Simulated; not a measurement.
# Lu2Ru4, a composed functional: a self-consistent calculation at fixed positions

Program: an electronic-structure code (development build), plane waves with its own PAW datasets. The cell is a known structure type with other elements put in, then strained and with its atoms displaced. It was generated, and needn't be a real material.

## Input

Lengths are in Å, energies in eV and positions fractional. Keys for the starting density, mixing and convergence are left out.

```yaml
crystal:
  lattice:
    - [0.007266, 3.708462, 3.723204]
    - [3.755322, -0.017674, 3.748144]
    - [3.724227, 3.702308, 0.01342]
  atoms:
    - { symbol: Lu, position: [0.992501, 0.007588, 0.995665] }
    - { symbol: Lu, position: [0.255322, 0.247162, 0.243328] }
    - { symbol: Ru, position: [0.618394, 0.646666, 0.614674], spin: 2.0 }
    - { symbol: Ru, position: [0.134865, 0.62373, 0.61521], spin: 2.0 }
    - { symbol: Ru, position: [0.623213, 0.617809, 0.121291], spin: 2.0 }
    - { symbol: Ru, position: [0.626514, 0.124258, 0.622783], spin: 2.0 }
kpoints:
  mp_grid: { grid: [3, 3, 3], shift: [0, 0, 0] }
magnetization:
  spin_polarized: true
scf:
  occupations: { method: fermi_dirac }
hamiltonian:
  pseudopotentials: { kind: paw }
  xc:
    exchange: pbe
    correlation: pbe
    exx: { coeff: 0.122, omega: 0.249 }
basis:
  ecutwfc: 420
```

## Result

The hybrid ran on the mesh above. Its free energy and density were then corrected to a 4×4×4 mesh, by adding the change that a PBE run showed between the two meshes.

- Free energy: -52984.4362 eV per cell, -8830.7394 eV per atom (its zero depends on the PAW datasets)
- Valence electrons: 114
- k-points at the start of the run: 14
- Spin: collinear
- Total spin moment of the cell: about 1.1 μB

Electrons near each atom are the smooth valence density's integral over a sphere (radii in Å: Lu 1.40, Ru 1.40). The spheres may overlap, only waves up to 11 Å⁻¹ are summed, and the values aren't ionic charges. The spin moments are the program's own, from other spheres that don't overlap.

| Atom | Electrons | Spin moment, μB |
|---|---|---|
| Lu 1 | 22.97 | -0.04 |
| Lu 2 | 22.97 | -0.04 |
| Ru 3 | 15.33 | 0.28 |
| Ru 4 | 15.33 | 0.34 |
| Ru 5 | 15.34 | 0.31 |
| Ru 6 | 15.33 | 0.25 |

Long-wave Fourier components of the smooth valence density, as the integral over the cell of the density times exp(-iG·r), in electrons:

| h k l | d, Å | Re | Im |
|---|---|---|---|
| 0 1 0 | 4.331 | 4.05 | -3.14 |
| 1 1 1 | 4.304 | 3.44 | 2.31 |
| 1 0 0 | 4.293 | 1.23 | -2.80 |
| 0 0 1 | 4.283 | 2.72 | -3.34 |
| 0 1 1 | 3.736 | -0.99 | -1.51 |
| 1 1 0 | 3.729 | 0.24 | 0.35 |
| 1 0 1 | 3.714 | 0.82 | 1.31 |
| 1 2 1 | 2.653 | 31.7 | 2.86 |
| 1 -1 0 | 2.642 | 31.3 | 2.63 |
| 0 1 -1 | 2.635 | 31.3 | -3.82 |
| 2 1 1 | 2.627 | 31.4 | 2.20 |
| 1 0 -1 | 2.626 | 31.5 | -0.11 |
| 1 1 2 | 2.626 | 31.4 | 1.54 |
| 0 2 1 | 2.262 | 23.8 | 21.8 |

This state isn't known to be the ground state. The atoms' spin moments are those before the correction to the finer mesh.
